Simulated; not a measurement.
# Al2LiPd, a composed functional: a self-consistent calculation at fixed positions

Program: an electronic-structure code (development build), plane waves with its own PAW datasets. The cell is strained, with displaced atoms. It was generated, and needn't be a real material.

## Input

Lengths are in Å, energies in eV and positions fractional. Keys for the starting density, mixing and convergence are left out.

```yaml
crystal:
  lattice:
    - [-0.026933, 3.059896, 3.104299]
    - [3.06244, 0.027492, 3.049874]
    - [3.089819, 3.03285, 0.000113]
  atoms:
    - { symbol: Al, position: [0.256629, 0.263103, 0.225855] }
    - { symbol: Al, position: [0.755827, 0.749959, 0.757502] }
    - { symbol: Li, position: [0.001459, 0.036713, 0.980087] }
    - { symbol: Pd, position: [0.507798, 0.473456, 0.502632] }
kpoints:
  mp_grid: { grid: [3, 3, 3], shift: [0, 0, 0] }
magnetization:
  spin_polarized: false
scf:
  occupations: { method: fermi_dirac }
hamiltonian:
  pseudopotentials: { kind: paw }
  xc:
    exchange: pbe
    correlation: pbe
    exx: { coeff: 0.284, omega: 0.2 }
basis:
  ecutwfc: 420
```

## Result

The hybrid ran on the mesh above. Its free energy and density were then corrected to a 5×5×5 mesh, by adding the change that a PBE run showed between the two meshes.

- Free energy: -8259.0051 eV per cell, -2064.7513 eV per atom (its zero depends on the PAW datasets)
- Valence electrons: 27
- k-points at the start of the run: 14
- Spin: not polarised

Electrons near each atom are the smooth valence density's integral over a sphere (radii in Å: Al 1.40, Li 1.40, Pd 1.40). The spheres may overlap, only waves up to 11 Å⁻¹ are summed, and the values aren't ionic charges.

| Atom | Electrons |
|---|---|
| Al 1 | 2.13 |
| Al 2 | 2.14 |
| Li 3 | 3.10 |
| Pd 4 | 17.57 |

Long-wave Fourier components of the smooth valence density, as its integral over the cell times exp(-iG·r), in electrons:

| h k l | d, Å | Re | Im |
|---|---|---|---|
| 1 0 0 | 3.582 | -11.1 | 0.63 |
| 1 1 1 | 3.541 | -11.1 | -1.58 |
| 0 0 1 | 3.540 | -10.9 | 0.50 |
| 0 1 0 | 3.498 | -10.9 | -2.67 |
| 0 1 1 | 3.089 | 12.6 | 1.58 |
| 1 1 0 | 3.076 | 12.6 | 1.04 |
| 1 0 1 | 3.032 | 12.6 | -0.57 |
| 1 0 -1 | 2.199 | 9.72 | -0.46 |
| 2 1 1 | 2.179 | 9.62 | 0.24 |
| 1 1 2 | 2.164 | 9.52 | 0.70 |
| 1 -1 0 | 2.164 | 9.31 | -1.41 |
| 1 2 1 | 2.161 | 9.16 | 1.65 |
| 0 1 -1 | 2.140 | 9.14 | 0.94 |
| 2 1 0 | 1.871 | -5.17 | -0.83 |

This state isn't known to be the ground state.
